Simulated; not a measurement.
# Pb2Ga4Zr2S8, r2SCAN: a self-consistent calculation at fixed positions

Program: an electronic-structure code (development build), plane waves with its own PAW datasets. The cell is a known structure type with other elements put in, at an estimated volume. It was generated, and needn't be a real material.

## Input

Lengths are in Å, energies in eV and positions fractional. Keys for the starting density, mixing and convergence are left out.

```yaml
crystal:
  lattice:
    - [0.0, 7.974149, 0.0]
    - [7.501855, -3.987074, 0.0]
    - [2.143885, 0.0, -6.193605]
  atoms:
    - { symbol: Pb, position: [0.62385, 0.0, 0.75] }
    - { symbol: Pb, position: [0.37615, 0.0, 0.25] }
    - { symbol: Ga, position: [0.62381, 0.4984, 0.76771] }
    - { symbol: Ga, position: [0.12541, 0.5016, 0.73229] }
    - { symbol: Ga, position: [0.37619, 0.5016, 0.23229] }
    - { symbol: Ga, position: [0.87459, 0.4984, 0.26771] }
    - { symbol: Zr, position: [0.1226, 0.0, 0.75] }
    - { symbol: Zr, position: [0.8774, 0.0, 0.25] }
    - { symbol: S, position: [0.2008, 0.1932, 0.9984] }
    - { symbol: S, position: [0.0076, 0.8068, 0.5016] }
    - { symbol: S, position: [0.7992, 0.8068, 0.0016] }
    - { symbol: S, position: [0.9924, 0.1932, 0.4984] }
    - { symbol: S, position: [0.4457, 0.2132, 0.5359] }
    - { symbol: S, position: [0.2325, 0.7868, 0.9641] }
    - { symbol: S, position: [0.5543, 0.7868, 0.4641] }
    - { symbol: S, position: [0.7675, 0.2132, 0.0359] }
kpoints:
  mp_grid: { grid: [3, 3, 3], shift: [0.0, 0.5, 0.0] }
magnetization:
  spin_polarized: false
scf:
  occupations: { method: fermi_dirac, width: 0.0345 }
  lower_state_search: "off"
hamiltonian:
  pseudopotentials: { kind: paw }
  xc: r2scan
basis:
  ecutwfc: 500
```

## Result

- Free energy: -54652.5072 eV per cell, -3415.7817 eV per atom (its zero depends on the PAW datasets)
- Energy extrapolated to zero smearing: -54652.5072 eV per cell
- Valence electrons: 152
- k-points at the start of the run: 10
- Spin: not polarised

Electrons near each atom are the smooth valence density's integral over a sphere (radii in Å: Pb 1.40, Ga 1.40, Zr 1.40, S 1.32). The spheres may overlap, only waves up to 11 Å⁻¹ are summed, and the values aren't ionic charges.

| Atom | Electrons |
|---|---|
| Pb 1 | 11.92 |
| Pb 2 | 11.92 |
| Ga 3 | 11.49 |
| Ga 4 | 11.49 |
| Ga 5 | 11.49 |
| Ga 6 | 11.49 |
| Zr 7 | 10.13 |
| Zr 8 | 10.13 |
| S 9 | 5.46 |
| S 10 | 5.46 |
| S 11 | 5.46 |
| S 12 | 5.46 |
| S 13 | 5.38 |
| S 14 | 5.38 |
| S 15 | 5.38 |
| S 16 | 5.38 |

Long-wave Fourier components of the smooth valence density, as its integral over the cell times exp(-iG·r), in electrons:

| h k l | d, Å | Re | Im |
|---|---|---|---|
| 0 1 0 | 7.089 | 9.33 | 0.00 |
| 1 0 0 | 6.950 | 2.09 | 0.00 |
| 1 -1 0 | 6.950 | 2.09 | 0.00 |
| 1 0 1 | 5.043 | -0.21 | 0.00 |
| 1 -1 -1 | 5.043 | 0.21 | 0.00 |
| 1 0 -1 | 4.295 | -0.66 | 0.00 |
| 1 -1 1 | 4.295 | 0.66 | 0.00 |
| 1 1 0 | 4.066 | -1.57 | 0.00 |
| 1 -2 0 | 4.066 | -1.57 | 0.00 |
| 2 -1 0 | 3.987 | -2.25 | 0.00 |
| 1 1 1 | 3.946 | 1.40 | 0.00 |
| 1 -2 -1 | 3.946 | -1.40 | 0.00 |
| 0 2 0 | 3.545 | 47.8 | 0.00 |
| 2 0 0 | 3.475 | 0.68 | 0.00 |

This state isn't known to be the ground state.
